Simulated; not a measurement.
# Zn6Mo2N8O10La3Re2, a composed functional: a self-consistent calculation at fixed positions

Program: an electronic-structure code (development build), plane waves with its own PAW datasets. The cell is a stack of two films. It was generated, and needn't be a real material.

## Input

Lengths are in Å, energies in eV and positions fractional. Keys for the starting density, mixing and convergence are left out.

```yaml
crystal:
  lattice:
    - [6.06073, 0.044146, 0.031684]
    - [0.053328, 5.641111, 0.015583]
    - [0.065863, 0.034772, 12.331398]
  atoms:
    - { symbol: Zn, position: [0.133804, 0.822598, 0.142446] }
    - { symbol: Zn, position: [0.129247, 0.129657, 0.371608] }
    - { symbol: Zn, position: [0.637096, 0.827652, 0.140261] }
    - { symbol: Zn, position: [0.633055, 0.125756, 0.37107] }
    - { symbol: Zn, position: [0.892112, 0.305374, 0.152804] }
    - { symbol: Zn, position: [0.384884, 0.65151, 0.37732] }
    - { symbol: Mo, position: [0.886283, 0.653197, 0.369437] }
    - { symbol: Mo, position: [0.380248, 0.305202, 0.143619] }
    - { symbol: "N", position: [0.633997, 0.820111, 0.310817] }
    - { symbol: "N", position: [0.635946, 0.137037, 0.08054] }
    - { symbol: "N", position: [0.132671, 0.819501, 0.308317] }
    - { symbol: "N", position: [0.135261, 0.129758, 0.078736] }
    - { symbol: "N", position: [0.888843, 0.273787, 0.349915] }
    - { symbol: "N", position: [0.387211, 0.680079, 0.116285] }
    - { symbol: "N", position: [0.884587, 0.653166, 0.111649] }
    - { symbol: "N", position: [0.38803, 0.297606, 0.340036] }
    - { symbol: O, position: [0.778144, 0.125685, 0.920832] }
    - { symbol: O, position: [0.40873, 0.752616, 0.892722] }
    - { symbol: O, position: [0.692954, 0.036762, 0.541153] }
    - { symbol: O, position: [0.108948, 0.456191, 0.800968] }
    - { symbol: La, position: [0.348117, 0.182724, 0.905889] }
    - { symbol: La, position: [0.838986, 0.692104, 0.905405] }
    - { symbol: O, position: [0.220803, 0.038318, 0.574762] }
    - { symbol: O, position: [0.111325, 0.918049, 0.772345] }
    - { symbol: O, position: [0.57834, 0.453913, 0.769855] }
    - { symbol: O, position: [0.694769, 0.574338, 0.575479] }
    - { symbol: La, position: [0.900326, 0.245706, 0.67449] }
    - { symbol: Re, position: [0.473621, 0.821655, 0.590775] }
    - { symbol: Re, position: [0.326074, 0.669036, 0.751301] }
    - { symbol: O, position: [0.581394, 0.930352, 0.7177] }
    - { symbol: O, position: [0.218845, 0.558786, 0.628885] }
kpoints:
  mp_grid: { grid: [3, 3, 2], shift: [0.0, 0.5, 0.0] }
magnetization:
  spin_polarized: false
scf:
  occupations: { method: gaussian, width: 0.1124 }
  lower_state_search: "off"
hamiltonian:
  pseudopotentials: { kind: paw }
  xc: { exchange: { b88: 0.52, slater: 0.48 }, correlation: pbe }
basis:
  ecutwfc: 420
```

## Result

- Free energy: -77893.4796 eV per cell, -2512.6929 eV per atom (its zero depends on the PAW datasets)
- Energy extrapolated to zero smearing: -77893.4406 eV per cell
- Valence electrons: 263
- k-points at the start of the run: 10
- Spin: not polarised

Electrons near each atom are the smooth valence density's integral over a sphere (radii in Å: Zn 1.40, Mo 1.40, N 1.02, O 0.95, La 1.40, Re 1.40). The spheres may overlap, only waves up to 11 Å⁻¹ are summed, and the values aren't ionic charges.

| Atom | Electrons |
|---|---|
| Zn 1 | 12.69 |
| Zn 2 | 12.56 |
| Zn 3 | 12.68 |
| Zn 4 | 12.59 |
| Zn 5 | 11.62 |
| Zn 6 | 11.67 |
| Mo 7 | 12.75 |
| Mo 8 | 12.81 |
| N 9 | 4.93 |
| N 10 | 4.79 |
| N 11 | 4.92 |
| N 12 | 4.89 |
| N 13 | 5.03 |
| N 14 | 4.93 |
| N 15 | 4.91 |
| N 16 | 4.84 |
| O 17 | 5.44 |
| O 18 | 5.72 |
| O 19 | 5.67 |
| O 20 | 5.79 |
| La 21 | 8.19 |
| La 22 | 8.13 |
| O 23 | 5.56 |
| O 24 | 5.68 |
| O 25 | 5.65 |
| O 26 | 5.57 |
| La 27 | 8.15 |
| Re 28 | 14.68 |
| Re 29 | 15.27 |
| O 30 | 5.72 |
| O 31 | 5.76 |

Long-wave Fourier components of the smooth valence density, as its integral over the cell times exp(-iG·r), in electrons:

| h k l | d, Å | Re | Im |
|---|---|---|---|
| 0 0 1 | 12.331 | -4.91 | -17.9 |
| 0 0 2 | 6.165 | -27.1 | -6.66 |
| 1 0 0 | 6.060 | -17.7 | -8.12 |
| 0 1 0 | 5.641 | 11.5 | 20.7 |
| 1 0 1 | 5.461 | 18.7 | -13.3 |
| 1 0 -1 | 5.416 | -3.59 | 9.86 |
| 0 1 1 | 5.140 | -16.1 | -14.8 |
| 0 1 -1 | 5.119 | 9.03 | 1.66 |
| 1 0 2 | 4.345 | -5.94 | 20.5 |
| 1 0 -2 | 4.299 | -4.12 | 7.08 |
| 0 1 2 | 4.173 | 21.3 | -11.2 |
| 1 1 0 | 4.163 | 5.47 | -13.2 |
| 0 1 -2 | 4.150 | 7.83 | -4.31 |
| 0 0 3 | 4.110 | 1.14 | -33.3 |

This state isn't known to be the ground state.
